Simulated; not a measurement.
# Ba2Ti2O6, PBE +U: a self-consistent calculation at fixed positions

Program: an electronic-structure code (development build), plane waves with its own PAW datasets. The cell matches entry 2100860 of the Crystallography Open Database, at 1.046 times its volume per atom.

## Input

Lengths are in Å, energies in eV and positions fractional. Keys for the starting density, mixing and convergence are left out.

```yaml
crystal:
  lattice:
    - [8.12117237, 0.0, 0.0]
    - [0.0, 4.06058619, 0.0]
    - [0.0, 0.0, 4.07906278]
  atoms:
    - { symbol: Ba, position: [0.0, 0.0, 0.0] }
    - { symbol: Ba, position: [0.5, 0.0, 0.0] }
    - { symbol: Ti, position: [0.25, 0.5, 0.5] }
    - { symbol: Ti, position: [0.75, 0.5, 0.5] }
    - { symbol: O, position: [0.25, 0.5, 0.0] }
    - { symbol: O, position: [0.75, 0.5, 0.0] }
    - { symbol: O, position: [0.25, 0.0, 0.5] }
    - { symbol: O, position: [0.75, 0.0, 0.5] }
    - { symbol: O, position: [0.0, 0.5, 0.5] }
    - { symbol: O, position: [0.5, 0.5, 0.5] }
kpoints:
  mp_grid: { grid: [3, 5, 5], shift: [0.0, 0.5, 0.5] }
magnetization:
  spin_polarized: true
scf:
  occupations: { method: methfessel_paxton, width: 0.0171 }
hamiltonian:
  pseudopotentials: { kind: paw }
  xc: pbe
  hubbard:
    projectors: all-electron-ortho-atomic
    sites: [{ species: Ti, l: d, u_eff: 2.89 }]
basis:
  ecutwfc: 420
```

## Result

- Free energy: -20314.0409 eV per cell, -2031.4041 eV per atom (its zero depends on the PAW datasets)
- Energy extrapolated to zero smearing: -20314.0409 eV per cell
- Valence electrons: 80
- k-points at the start of the run: 18
- Spin: collinear, with every site's spin moment under 0.01 μB

Electrons near each atom are the smooth valence density's integral over a sphere (radii in Å: Ba 1.40, Ti 1.40, O 0.95). The spheres may overlap, only waves up to 11 Å⁻¹ are summed, and the values aren't ionic charges.

| Atom | Electrons |
|---|---|
| Ba 1 | 7.42 |
| Ba 2 | 7.42 |
| Ti 3 | 11.37 |
| Ti 4 | 11.37 |
| O 5 | 5.68 |
| O 6 | 5.68 |
| O 7 | 5.69 |
| O 8 | 5.69 |
| O 9 | 5.69 |
| O 10 | 5.69 |

Long-wave Fourier components of the smooth valence density, as its integral over the cell times exp(-iG·r), in electrons:

| h k l | d, Å | Re | Im |
|---|---|---|---|
| 0 0 1 | 4.079 | -17.0 | 0.00 |
| 0 1 0 | 4.061 | -17.0 | 0.00 |
| 2 0 0 | 4.061 | -17.0 | 0.00 |
| 0 1 1 | 2.878 | 11.2 | 0.00 |
| 0 1 -1 | 2.878 | 11.2 | 0.00 |
| 2 0 1 | 2.878 | 11.2 | 0.00 |
| 2 0 -1 | 2.878 | 11.2 | 0.00 |
| 2 1 0 | 2.871 | 11.2 | 0.00 |
| 2 -1 0 | 2.871 | 11.2 | 0.00 |
| 2 1 1 | 2.348 | 14.5 | 0.00 |
| 2 1 -1 | 2.348 | 14.5 | 0.00 |
| 2 -1 1 | 2.348 | 14.5 | 0.00 |
| 2 -1 -1 | 2.348 | 14.5 | 0.00 |
| 0 0 2 | 2.039 | 30.5 | 0.00 |

This state isn't known to be the ground state.
